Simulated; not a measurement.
# Os2Si2Sm, PBE: a self-consistent calculation at fixed positions

Program: an electronic-structure code (development build), plane waves with its own PAW datasets. The cell is strained, with displaced atoms. It was generated, and needn't be a real material.

## Input

Lengths are in Å, energies in eV and positions fractional. Keys for the starting density, mixing and convergence are left out.

```yaml
crystal:
  lattice:
    - [-0.08862, 4.188673, -0.068164]
    - [4.073674, -0.08862, -0.095408]
    - [2.105346, 2.130629, -5.255273]
  atoms:
    - { symbol: Os, position: [0.68494, 0.173852, 0.544052] }
    - { symbol: Os, position: [0.303011, 0.656468, 0.498343] }
    - { symbol: Si, position: [0.395498, 0.342369, 0.238253] }
    - { symbol: Si, position: [0.689357, 0.671425, 0.768859] }
    - { symbol: Sm, position: [0.977055, 0.950114, 0.993555] }
kpoints:
  mp_grid: { grid: [5, 5, 4], shift: [0.5, 0.0, 0.5] }
magnetization:
  spin_polarized: false
scf:
  occupations: { method: fermi_dirac }
  lower_state_search: "off"
hamiltonian:
  pseudopotentials: { kind: paw }
  xc: pbe
basis:
  ecutwfc: 420
```

## Result

- Free energy: -32281.1575 eV per cell, -6456.2315 eV per atom (its zero depends on the PAW datasets)
- Energy extrapolated to zero smearing: -32280.7772 eV per cell
- Valence electrons: 56
- k-points at the start of the run: 50
- Spin: not polarised

Electrons near each atom are the smooth valence density's integral over a sphere (radii in Å: Os 1.40, Si 1.40, Sm 1.40). The spheres may overlap, only waves up to 11 Å⁻¹ are summed, and the values aren't ionic charges.

| Atom | Electrons |
|---|---|
| Os 1 | 15.22 |
| Os 2 | 14.99 |
| Si 3 | 3.81 |
| Si 4 | 4.46 |
| Sm 5 | 13.81 |

Long-wave Fourier components of the smooth valence density, as the integral over the cell of the density times exp(-iG·r), in electrons:

| h k l | d, Å | Re | Im |
|---|---|---|---|
| 0 0 1 | 5.167 | -12.6 | 3.98 |
| 1 0 1 | 3.924 | 12.6 | 2.47 |
| 0 1 1 | 3.846 | 10.7 | 5.74 |
| 1 0 0 | 3.834 | 0.24 | 1.87 |
| 0 1 0 | 3.727 | 7.18 | 2.74 |
| 1 -1 0 | 2.983 | -3.91 | 5.99 |
| 1 1 1 | 2.854 | -6.67 | -4.01 |
| 1 0 2 | 2.704 | 6.91 | 1.87 |
| 0 1 2 | 2.691 | 2.33 | 1.41 |
| 1 0 -1 | 2.617 | 16.0 | 1.84 |
| 1 -1 -1 | 2.595 | 19.6 | -6.22 |
| 0 0 2 | 2.584 | 19.9 | -3.19 |
| 1 -1 1 | 2.572 | 18.9 | -9.55 |
| 0 1 -1 | 2.571 | 6.90 | 1.00 |

This state isn't known to be the ground state. Spin polarisation was switched off, and a magnetic state may lie much lower.
